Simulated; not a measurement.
# Mg2Co4O8, PBEsol +U: a self-consistent calculation at fixed positions

Program: an electronic-structure code (development build), plane waves with its own PAW datasets. The cell is a known structure type with other elements put in, at an estimated volume. It was generated, and needn't be a real material.

## Input

Lengths are in Å, energies in eV and positions fractional. Keys for the starting density, mixing and convergence are left out.

```yaml
crystal:
  lattice:
    - [0.0, 4.13677253, 4.13677253]
    - [4.13677253, 0.0, 4.13677253]
    - [4.13677253, 4.13677253, 0.0]
  symmetry: { detect: false, time_reversal: true }
  atoms:
    - { symbol: Mg, position: [0.125, 0.125, 0.125] }
    - { symbol: Mg, position: [0.875, 0.875, 0.875] }
    - { symbol: Co, position: [0.5, 0.5, 0.5], spin: 3.0 }
    - { symbol: Co, position: [0.0, 0.5, 0.5], spin: 3.0 }
    - { symbol: Co, position: [0.5, 0.5, 0.0], spin: 3.0 }
    - { symbol: Co, position: [0.5, 0.0, 0.5], spin: 3.0 }
    - { symbol: O, position: [0.26121, 0.26121, 0.26121] }
    - { symbol: O, position: [0.28363, 0.73879, 0.73879] }
    - { symbol: O, position: [0.26121, 0.26121, 0.71637] }
    - { symbol: O, position: [0.73879, 0.28363, 0.73879] }
    - { symbol: O, position: [0.71637, 0.26121, 0.26121] }
    - { symbol: O, position: [0.73879, 0.73879, 0.73879] }
    - { symbol: O, position: [0.26121, 0.71637, 0.26121] }
    - { symbol: O, position: [0.73879, 0.73879, 0.28363] }
kpoints:
  mp_grid: { grid: [4, 4, 4], shift: [0.0, 0.0, 0.0] }
magnetization:
  spin_polarized: true
scf:
  occupations: { method: fermi_dirac }
  lower_state_search: standard
hamiltonian:
  pseudopotentials: { kind: paw }
  xc: pbesol
  hubbard:
    projectors: all-electron-ortho-atomic
    sites: [{ species: Co, l: d, u_eff: 4.55 }]
basis:
  ecutwfc: 420
```

## Result

- Free energy: -28674.9007 eV per cell, -2048.2072 eV per atom (its zero depends on the PAW datasets)
- Energy extrapolated to zero smearing: -28674.9007 eV per cell
- Valence electrons: 136
- k-points at the start of the run: 36
- Spin: collinear, with every site's spin moment under 0.01 μB

Electrons near each atom are the smooth valence density's integral over a sphere (radii in Å: Mg 1.40, Co 1.39, O 0.95). The spheres may overlap, only waves up to 11 Å⁻¹ are summed, and the values aren't ionic charges.

| Atom | Electrons |
|---|---|
| Mg 1 | 9.87 |
| Mg 2 | 9.87 |
| Co 3 | 17.32 |
| Co 4 | 17.32 |
| Co 5 | 17.32 |
| Co 6 | 17.32 |
| O 7 | 5.67 |
| O 8 | 5.67 |
| O 9 | 5.67 |
| O 10 | 5.67 |
| O 11 | 5.67 |
| O 12 | 5.67 |
| O 13 | 5.67 |
| O 14 | 5.67 |

Long-wave Fourier components of the smooth valence density, as its integral over the cell times exp(-iG·r), in electrons:

| h k l | d, Å | Re | Im |
|---|---|---|---|
| 0 1 0 | 4.777 | -22.2 | 0.00 |
| 1 0 0 | 4.777 | -22.2 | 0.00 |
| 1 1 1 | 4.777 | 22.2 | 0.00 |
| 0 0 1 | 4.777 | -22.2 | 0.00 |
| 0 1 -1 | 2.925 | 14.7 | 0.00 |
| 1 0 -1 | 2.925 | 14.7 | 0.00 |
| 1 1 2 | 2.925 | -14.7 | 0.00 |
| 1 2 1 | 2.925 | -14.7 | 0.00 |
| 1 -1 0 | 2.925 | 14.7 | 0.00 |
| 2 1 1 | 2.925 | -14.7 | 0.00 |
| 2 2 1 | 2.495 | -30.7 | 0.00 |
| 0 1 2 | 2.495 | -30.7 | 0.00 |
| 0 2 1 | 2.495 | -30.7 | 0.00 |
| 1 0 2 | 2.495 | -30.7 | 0.00 |

This state isn't known to be the ground state.
